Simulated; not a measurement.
# Sn4La2Ru3, r2SCAN: a self-consistent calculation at fixed positions

Program: an electronic-structure code (development build), plane waves with its own PAW datasets. The cell is a crystal's, with a point defect. It was generated, and needn't be a real material.

## Input

Lengths are in Å, energies in eV and positions fractional. Keys for the starting density, mixing and convergence are left out.

```yaml
crystal:
  lattice:
    - [-2.21294, 2.276171, 5.195594]
    - [4.546899, -0.0702, 0.083712]
    - [2.07254, 6.816941, -5.251992]
  atoms:
    - { symbol: Sn, position: [0.050726, 0.374966, 0.294554] }
    - { symbol: Sn, position: [0.567838, 0.382193, 0.828482] }
    - { symbol: Sn, position: [0.466768, 0.667924, 0.186315] }
    - { symbol: Sn, position: [0.91621, 0.644623, 0.677874] }
    - { symbol: La, position: [0.005323, 0.996585, 0.988667] }
    - { symbol: La, position: [0.510043, 0.0242, 0.505114] }
    - { symbol: Ru, position: [0.61524, 0.217482, 0.106029] }
    - { symbol: Ru, position: [0.365462, 0.72271, 0.868285] }
    - { symbol: Ru, position: [0.884622, 0.753001, 0.388256] }
kpoints:
  mp_grid: { grid: [3, 4, 2], shift: [0.5, 0.0, 0.5] }
magnetization:
  spin_polarized: false
scf:
  occupations: { method: fermi_dirac }
  lower_state_search: "off"
hamiltonian:
  pseudopotentials: { kind: paw }
  xc: r2scan
basis:
  ecutwfc: 500
```

## Result

- Free energy: -54357.4511 eV per cell, -6039.7168 eV per atom (its zero depends on the PAW datasets)
- Energy extrapolated to zero smearing: -54357.3266 eV per cell
- Valence electrons: 126
- k-points at the start of the run: 12
- Spin: not polarised

Electrons near each atom are the smooth valence density's integral over a sphere (radii in Å: Sn 1.40, La 1.40, Ru 1.40). The spheres may overlap, only waves up to 11 Å⁻¹ are summed, and the values aren't ionic charges.

| Atom | Electrons |
|---|---|
| Sn 1 | 12.47 |
| Sn 2 | 12.75 |
| Sn 3 | 12.67 |
| Sn 4 | 12.56 |
| La 5 | 8.15 |
| La 6 | 8.11 |
| Ru 7 | 15.41 |
| Ru 8 | 15.19 |
| Ru 9 | 15.21 |

Long-wave Fourier components of the smooth valence density, as its integral over the cell times exp(-iG·r), in electrons:

| h k l | d, Å | Re | Im |
|---|---|---|---|
| 0 0 1 | 8.376 | 12.4 | -8.21 |
| 1 0 0 | 5.514 | -9.87 | 12.7 |
| 1 0 -1 | 5.249 | -27.3 | -0.60 |
| 0 1 0 | 4.226 | -13.4 | 14.5 |
| 0 0 2 | 4.188 | -11.8 | 11.4 |
| 1 0 1 | 4.153 | -18.9 | -13.1 |
| 1 -1 -1 | 4.115 | -19.9 | 9.77 |
| 1 -1 0 | 4.009 | -7.85 | -8.15 |
| 0 1 1 | 3.963 | -8.44 | -13.9 |
| 1 0 -2 | 3.829 | -10.7 | -5.37 |
| 0 1 -1 | 3.607 | 7.32 | -6.97 |
| 1 -1 -2 | 3.443 | 5.11 | -16.8 |
| 1 -1 1 | 3.263 | 12.1 | 7.03 |
| 0 1 2 | 3.165 | 12.7 | -7.70 |

This state isn't known to be the ground state.
